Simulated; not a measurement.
# Pd3V, r2SCAN0: a self-consistent calculation at fixed positions

Program: an electronic-structure code (development build), plane waves with its own PAW datasets. The cell matches entry 2311010 of the Crystallography Open Database, at 1.008 times its volume per atom.

## Input

Lengths are in Å, energies in eV and positions fractional. Keys for the starting density, mixing and convergence are left out.

```yaml
crystal:
  lattice:
    - [0.0, 3.857759, 0.0]
    - [3.857759, 0.0, 0.0]
    - [1.92888, 1.92888, -3.887342]
  atoms:
    - { symbol: Pd, position: [0.5, 0.5, 0.0] }
    - { symbol: Pd, position: [0.75, 0.25, 0.5] }
    - { symbol: Pd, position: [0.25, 0.75, 0.5] }
    - { symbol: V, position: [0.0, 0.0, 0.0] }
kpoints:
  mp_grid: { grid: [3, 3, 3], shift: [0, 0, 0] }
magnetization:
  spin_polarized: false
scf:
  occupations: { method: gaussian, width: 0.0283 }
hamiltonian:
  pseudopotentials: { kind: paw }
  xc: r2scan0
basis:
  ecutwfc: 500
```

## Result

The hybrid ran on the mesh above. Its free energy and density were then corrected to a 5×5×5 mesh, by adding the change that an r2SCAN run showed between the two meshes.

- Free energy: -23869.1485 eV per cell, -5967.2871 eV per atom (its zero depends on the PAW datasets)
- Valence electrons: 67
- k-points at the start of the run: 6
- Spin: not polarised

Electrons near each atom are the smooth valence density's integral over a sphere (radii in Å: Pd 1.40, V 1.40). The spheres may overlap, only waves up to 11 Å⁻¹ are summed, and the values aren't ionic charges.

| Atom | Electrons |
|---|---|
| Pd 1 | 17.54 |
| Pd 2 | 17.51 |
| Pd 3 | 17.51 |
| V 4 | 11.95 |

Long-wave Fourier components of the smooth valence density, as the integral over the cell of the density times exp(-iG·r), in electrons:

| h k l | d, Å | Re | Im |
|---|---|---|---|
| 0 0 1 | 3.887 | -4.16 | 0.00 |
| 0 1 0 | 3.456 | -3.91 | 0.00 |
| 1 0 0 | 3.456 | -3.91 | 0.00 |
| 0 1 1 | 3.456 | -3.91 | 0.00 |
| 1 0 1 | 3.456 | -3.91 | 0.00 |
| 1 1 1 | 2.728 | -3.15 | 0.00 |
| 1 -1 0 | 2.728 | -3.15 | 0.00 |
| 1 1 0 | 2.233 | 32.1 | 0.00 |
| 1 1 2 | 2.233 | 32.1 | 0.00 |
| 1 -1 1 | 2.233 | 32.1 | 0.00 |
| 1 -1 -1 | 2.233 | 32.1 | 0.00 |
| 0 1 2 | 2.151 | -2.19 | 0.00 |
| 0 1 -1 | 2.151 | -2.19 | 0.00 |
| 1 0 2 | 2.151 | -2.19 | 0.00 |

This state isn't known to be the ground state.
